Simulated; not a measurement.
# OFH, r2SCAN: a self-consistent calculation at fixed positions

Program: an electronic-structure code (development build), plane waves with its own PAW datasets. The system is an isolated atom, molecule or cluster in a periodic box.

## Input

Lengths are in Å, energies in eV and positions fractional. Keys for the starting density, mixing and convergence are left out.

```yaml
crystal:
  lattice:
    - [10.600235, 0.0, 0.0]
    - [0.0, 10.30235, 0.0]
    - [0.0, 0.0, 10.684177]
  atoms:
    - { symbol: O, position: [0.449601393, 0.486593645, 0.538418771] }
    - { symbol: F, position: [0.550398607, 0.537398692, 0.553930968] }
    - { symbol: H, position: [0.450256752, 0.462601308, 0.446069032] }
kpoints:
  mp_grid: { grid: [1, 1, 1], shift: [0.0, 0.0, 0.0] }
magnetization:
  spin_polarized: false
scf:
  occupations: { method: fixed }
  lower_state_search: "off"
hamiltonian:
  pseudopotentials: { kind: paw }
  xc: r2scan
basis:
  ecutwfc: 500
```

## Result

- Free energy: -1388.3537 eV per cell, -462.7846 eV per atom (its zero depends on the PAW datasets)
- Valence electrons: 14
- k-points at the start of the run: 1
- Spin: not polarised

Electrons near each atom are the smooth valence density's integral over a sphere (radii in Å: O 0.95, F 0.96, H 0.66). The spheres may overlap, only waves up to 11 Å⁻¹ are summed, and the values aren't ionic charges.

| Atom | Electrons |
|---|---|
| O 1 | 6.34 |
| F 2 | 7.19 |
| H 3 | 0.95 |

Long-wave Fourier components of the smooth valence density, as its integral over the cell times exp(-iG·r), in electrons:

| h k l | d, Å | Re | Im |
|---|---|---|---|
| 0 0 1 | 10.684 | -13.0 | 3.53 |
| 1 0 0 | 10.600 | -12.9 | 0.03 |
| 0 1 0 | 10.302 | -13.4 | 0.93 |
| 1 0 1 | 7.525 | 11.7 | -3.25 |
| 1 0 -1 | 7.525 | 12.4 | 3.28 |
| 0 1 1 | 7.416 | 12.0 | -4.22 |
| 0 1 -1 | 7.416 | 12.9 | 2.52 |
| 1 1 0 | 7.388 | 11.6 | -0.86 |
| 1 -1 0 | 7.388 | 13.0 | 0.86 |
| 1 1 1 | 6.077 | -10.2 | 3.67 |
| 1 1 -1 | 6.077 | -11.5 | -2.18 |
| 1 -1 1 | 6.077 | -12.2 | 2.47 |
| 1 -1 -1 | 6.077 | -12.0 | -4.12 |
| 0 0 2 | 5.342 | 10.4 | -6.24 |

This state isn't known to be the ground state.
